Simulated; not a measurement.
# Sr2IrO4, PBE: a self-consistent calculation at fixed positions

Program: an electronic-structure code (development build), plane waves with its own PAW datasets. The cell is a known structure type with other elements put in, at an estimated volume. It was generated, and needn't be a real material.

## Input

Lengths are in Å, energies in eV and positions fractional. Keys for the starting density, mixing and convergence are left out.

```yaml
crystal:
  lattice:
    - [0.0, 3.82354, 0.0]
    - [3.82354, 0.0, 0.0]
    - [1.91177, 1.91177, -6.297467]
  atoms:
    - { symbol: Sr, position: [0.1468, 0.1468, 0.7064] }
    - { symbol: Sr, position: [0.8532, 0.8532, 0.2936] }
    - { symbol: Ir, position: [0.5, 0.5, 0.0] }
    - { symbol: O, position: [0.5, 0.0, 0.0] }
    - { symbol: O, position: [0.0, 0.5, 0.0] }
    - { symbol: O, position: [0.3389, 0.3389, 0.3222] }
    - { symbol: O, position: [0.6611, 0.6611, 0.6778] }
kpoints:
  mp_grid: { grid: [5, 5, 3], shift: [0.0, 0.0, 0.5] }
magnetization:
  spin_polarized: false
scf:
  occupations: { method: cold, width: 0.0154 }
  lower_state_search: "off"
hamiltonian:
  pseudopotentials: { kind: paw }
  xc: pbe
basis:
  ecutwfc: 420
```

## Result

- Free energy: -21296.7861 eV per cell, -3042.3980 eV per atom (its zero depends on the PAW datasets)
- Energy extrapolated to zero smearing: -21296.7862 eV per cell
- Valence electrons: 61
- k-points at the start of the run: 24
- Spin: not polarised

Electrons near each atom are the smooth valence density's integral over a sphere (radii in Å: Sr 1.40, Ir 1.40, O 0.95). The spheres may overlap, only waves up to 11 Å⁻¹ are summed, and the values aren't ionic charges.

| Atom | Electrons |
|---|---|
| Sr 1 | 8.13 |
| Sr 2 | 8.13 |
| Ir 3 | 16.96 |
| O 4 | 5.87 |
| O 5 | 5.87 |
| O 6 | 5.67 |
| O 7 | 5.67 |

Long-wave Fourier components of the smooth valence density, as its integral over the cell times exp(-iG·r), in electrons:

| h k l | d, Å | Re | Im |
|---|---|---|---|
| 0 0 1 | 6.298 | 16.7 | 0.00 |
| 0 1 0 | 3.659 | -9.88 | 0.00 |
| 0 1 1 | 3.659 | -9.88 | 0.00 |
| 1 0 0 | 3.659 | -9.88 | 0.00 |
| 1 0 1 | 3.659 | -9.88 | 0.00 |
| 0 0 2 | 3.149 | 5.21 | 0.00 |
| 0 1 2 | 2.827 | -8.57 | 0.00 |
| 0 1 -1 | 2.827 | -8.57 | 0.00 |
| 1 0 2 | 2.827 | -8.57 | 0.00 |
| 1 0 -1 | 2.827 | -8.57 | 0.00 |
| 1 1 1 | 2.704 | 17.0 | 0.00 |
| 1 -1 0 | 2.704 | 17.0 | 0.00 |
| 1 1 0 | 2.484 | -5.23 | 0.00 |
| 1 1 2 | 2.484 | -5.23 | 0.00 |

This state isn't known to be the ground state.
